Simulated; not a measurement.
# YbP2Ni2Sr2CuO6W, PBE: a self-consistent calculation at fixed positions

Program: an electronic-structure code (development build), plane waves with its own PAW datasets. The cell is a stack of two films. It was generated, and needn't be a real material.

## Input

Lengths are in Å, energies in eV and positions fractional. Keys for the starting density, mixing and convergence are left out.

```yaml
crystal:
  lattice:
    - [5.343805, -0.186292, -0.055537]
    - [0.186774, -5.583991, -0.035475]
    - [-0.071757, 0.045717, 7.193172]
  atoms:
    - { symbol: Yb, position: [0.601233, 0.332365, 0.147442] }
    - { symbol: P, position: [0.779281, 0.797268, 0.228368] }
    - { symbol: P, position: [0.441998, 0.813228, 0.100424] }
    - { symbol: Ni, position: [0.12293, 0.587559, 0.183445] }
    - { symbol: Ni, position: [0.093731, 0.087561, 0.161177] }
    - { symbol: Sr, position: [0.884388, 0.080435, 0.800396] }
    - { symbol: Sr, position: [0.376438, 0.536958, 0.796924] }
    - { symbol: Cu, position: [0.404427, 0.045747, 0.513309] }
    - { symbol: O, position: [0.883396, 0.517395, 0.769025] }
    - { symbol: O, position: [0.367703, 0.049517, 0.842026] }
    - { symbol: W, position: [0.887087, 0.558537, 0.521605] }
    - { symbol: O, position: [0.682268, 0.244903, 0.486865] }
    - { symbol: O, position: [0.206128, 0.344977, 0.515628] }
    - { symbol: O, position: [0.094712, 0.830672, 0.527937] }
    - { symbol: O, position: [0.626529, 0.776397, 0.50391] }
kpoints:
  mp_grid: { grid: [4, 3, 3], shift: [0.5, 0.5, 0.5] }
magnetization:
  spin_polarized: false
scf:
  occupations: { method: fermi_dirac }
  lower_state_search: "off"
hamiltonian:
  pseudopotentials: { kind: paw }
  xc: pbe
basis:
  ecutwfc: 420
```

## Result

- Free energy: -54489.8297 eV per cell, -3632.6553 eV per atom (its zero depends on the PAW datasets)
- Energy extrapolated to zero smearing: -54489.6827 eV per cell
- Valence electrons: 159
- k-points at the start of the run: 18
- Spin: not polarised

Electrons near each atom are the smooth valence density's integral over a sphere (radii in Å: Yb 1.40, P 1.39, Ni 1.38, Sr 1.40, Cu 1.40, O 0.95, W 1.40). The spheres may overlap, only waves up to 11 Å⁻¹ are summed, and the values aren't ionic charges.

| Atom | Electrons |
|---|---|
| Yb 1 | 22.12 |
| P 2 | 5.17 |
| P 3 | 5.04 |
| Ni 4 | 17.77 |
| Ni 5 | 17.44 |
| Sr 6 | 8.11 |
| Sr 7 | 8.15 |
| Cu 8 | 19.14 |
| O 9 | 5.79 |
| O 10 | 5.50 |
| W 11 | 13.53 |
| O 12 | 5.63 |
| O 13 | 5.67 |
| O 14 | 5.66 |
| O 15 | 5.84 |

Long-wave Fourier components of the smooth valence density, as its integral over the cell times exp(-iG·r), in electrons:

| h k l | d, Å | Re | Im |
|---|---|---|---|
| 0 0 1 | 7.192 | -10.7 | -23.4 |
| 0 1 0 | 5.574 | -1.94 | -15.1 |
| 1 0 0 | 5.334 | 0.64 | -8.75 |
| 0 1 -1 | 4.431 | -1.18 | -14.5 |
| 0 1 1 | 4.381 | -15.4 | -3.04 |
| 1 0 -1 | 4.325 | 9.12 | 3.80 |
| 1 0 1 | 4.244 | 0.41 | -7.41 |
| 1 1 0 | 3.992 | -3.90 | 1.22 |
| 1 -1 0 | 3.729 | -14.4 | -30.1 |
| 0 0 2 | 3.596 | 4.02 | -39.6 |
| 1 1 -1 | 3.525 | 25.1 | 18.5 |
| 1 1 1 | 3.456 | 41.9 | -8.14 |
| 1 -1 -1 | 3.319 | 21.7 | 9.75 |
| 1 -1 1 | 3.302 | 2.16 | 9.52 |

This state isn't known to be the ground state.
